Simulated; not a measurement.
# Ge2Zr2S2, PBE: a self-consistent calculation at fixed positions

Program: an electronic-structure code (development build), plane waves with its own PAW datasets. The cell is a known structure type with other elements put in, then strained and with its atoms displaced. It was generated, and needn't be a real material.

## Input

Lengths are in Å, energies in eV and positions fractional. Keys for the starting density, mixing and convergence are left out.

```yaml
crystal:
  lattice:
    - [3.635621, 0.074084, 0.012662]
    - [0.074084, 3.618203, -0.037949]
    - [0.028275, -0.084741, 8.027802]
  atoms:
    - { symbol: Ge, position: [0.004666, 0.971358, 0.003423] }
    - { symbol: Ge, position: [0.524514, 0.443369, 0.969724] }
    - { symbol: Zr, position: [0.008565, 0.471103, 0.251346] }
    - { symbol: Zr, position: [0.534971, 0.042219, 0.734451] }
    - { symbol: S, position: [0.959392, 0.54582, 0.624833] }
    - { symbol: S, position: [0.448265, 0.964384, 0.394072] }
kpoints:
  mp_grid: { grid: [5, 5, 3], shift: [0.5, 0.5, 0.0] }
magnetization:
  spin_polarized: false
scf:
  occupations: { method: fermi_dirac }
  lower_state_search: "off"
hamiltonian:
  pseudopotentials: { kind: paw }
  xc: pbe
basis:
  ecutwfc: 420
```

## Result

- Free energy: -18766.8886 eV per cell, -3127.8148 eV per atom (its zero depends on the PAW datasets)
- Energy extrapolated to zero smearing: -18766.8596 eV per cell
- Valence electrons: 64
- k-points at the start of the run: 38
- Spin: not polarised

Electrons near each atom are the smooth valence density's integral over a sphere (radii in Å: Ge 1.40, Zr 1.40, S 1.32). The spheres may overlap, only waves up to 11 Å⁻¹ are summed, and the values aren't ionic charges.

| Atom | Electrons |
|---|---|
| Ge 1 | 13.40 |
| Ge 2 | 13.49 |
| Zr 3 | 9.99 |
| Zr 4 | 10.27 |
| S 5 | 5.45 |
| S 6 | 5.36 |

Long-wave Fourier components of the smooth valence density, as its integral over the cell times exp(-iG·r), in electrons:

| h k l | d, Å | Re | Im |
|---|---|---|---|
| 0 0 1 | 8.026 | 16.9 | 2.63 |
| 0 0 2 | 4.013 | 6.95 | 2.17 |
| 1 0 0 | 3.633 | 0.31 | 2.30 |
| 0 1 0 | 3.615 | 0.46 | -3.27 |
| 0 1 -1 | 3.323 | -1.26 | -9.52 |
| 1 0 1 | 3.320 | -2.27 | -9.88 |
| 1 0 -1 | 3.300 | 4.35 | 12.5 |
| 0 1 1 | 3.270 | 0.89 | 4.05 |
| 0 1 -2 | 2.715 | 0.48 | 1.45 |
| 1 0 2 | 2.704 | 1.06 | -6.83 |
| 1 0 -2 | 2.683 | -0.86 | 6.81 |
| 0 0 3 | 2.675 | 20.3 | 4.02 |
| 0 1 2 | 2.658 | 2.83 | 0.52 |
| 1 1 0 | 2.617 | 4.54 | 3.89 |

This state isn't known to be the ground state.
